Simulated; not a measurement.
# Pb2CoTeO6, PBE0: a self-consistent calculation at fixed positions

Program: an electronic-structure code (development build), plane waves with its own PAW datasets. The cell matches entry 2002812 of the Crystallography Open Database, at 1.015 times its volume per atom.

## Input

Lengths are in Å, energies in eV and positions fractional. Keys for the starting density, mixing and convergence are left out.

```yaml
crystal:
  lattice:
    - [-2.844367, 2.844367, 4.021334]
    - [2.844367, -2.844367, 4.021334]
    - [2.844367, 2.844367, -4.021334]
  atoms:
    - { symbol: Pb, position: [0.25, 0.75, 0.5] }
    - { symbol: Pb, position: [0.75, 0.25, 0.5] }
    - { symbol: Co, position: [0.0, 0.0, 0.0] }
    - { symbol: Te, position: [0.5, 0.5, 0.0] }
    - { symbol: O, position: [0.26145, 0.26145, 0.5229] }
    - { symbol: O, position: [0.26145, 0.73855, 0.0] }
    - { symbol: O, position: [0.73855, 0.73855, 0.4771] }
    - { symbol: O, position: [0.73855, 0.26145, 0.0] }
    - { symbol: O, position: [0.2596, 0.2596, 0.0] }
    - { symbol: O, position: [0.7404, 0.7404, 0.0] }
kpoints:
  mp_grid: { grid: [2, 2, 3], shift: [0, 0, 0] }
magnetization:
  spin_polarized: false
scf:
  occupations: { method: fermi_dirac }
hamiltonian:
  pseudopotentials: { kind: paw }
  xc: pbe0
basis:
  ecutwfc: 420
```

## Result

The hybrid ran on the mesh above. Its free energy and density were then corrected to a 4×4×5 mesh, by adding the change that a PBE run showed between the two meshes.

- Free energy: -39318.9697 eV per cell, -3931.8970 eV per atom (its zero depends on the PAW datasets)
- Valence electrons: 97
- k-points at the start of the run: 6
- Spin: not polarised

Electrons near each atom are the smooth valence density's integral over a sphere (radii in Å: Pb 1.40, Co 1.39, Te 1.40, O 0.95). The spheres may overlap, only waves up to 11 Å⁻¹ are summed, and the values aren't ionic charges.

| Atom | Electrons |
|---|---|
| Pb 1 | 11.68 |
| Pb 2 | 11.68 |
| Co 3 | 16.42 |
| Te 4 | 15.34 |
| O 5 | 5.75 |
| O 6 | 5.76 |
| O 7 | 5.75 |
| O 8 | 5.76 |
| O 9 | 5.75 |
| O 10 | 5.75 |

Long-wave Fourier components of the smooth valence density, as its integral over the cell times exp(-iG·r), in electrons:

| h k l | d, Å | Re | Im |
|---|---|---|---|
| 0 1 0 | 4.644 | 0.32 | 0.00 |
| 0 1 -1 | 4.644 | 0.32 | 0.00 |
| 1 0 0 | 4.644 | 0.32 | 0.00 |
| 1 0 -1 | 4.644 | 0.32 | 0.00 |
| 0 0 1 | 4.022 | 16.8 | 0.00 |
| 1 -1 0 | 4.022 | 16.8 | 0.00 |
| 1 1 -1 | 4.021 | 16.7 | 0.00 |
| 1 -1 1 | 2.844 | 26.3 | 0.00 |
| 1 -1 -1 | 2.844 | 26.3 | 0.00 |
| 0 2 -1 | 2.844 | 26.3 | 0.00 |
| 1 1 0 | 2.844 | 26.3 | 0.00 |
| 1 1 -2 | 2.844 | 26.3 | 0.00 |
| 2 0 -1 | 2.844 | 26.3 | 0.00 |
| 0 1 1 | 2.426 | 4.17 | 0.00 |

This state isn't known to be the ground state.
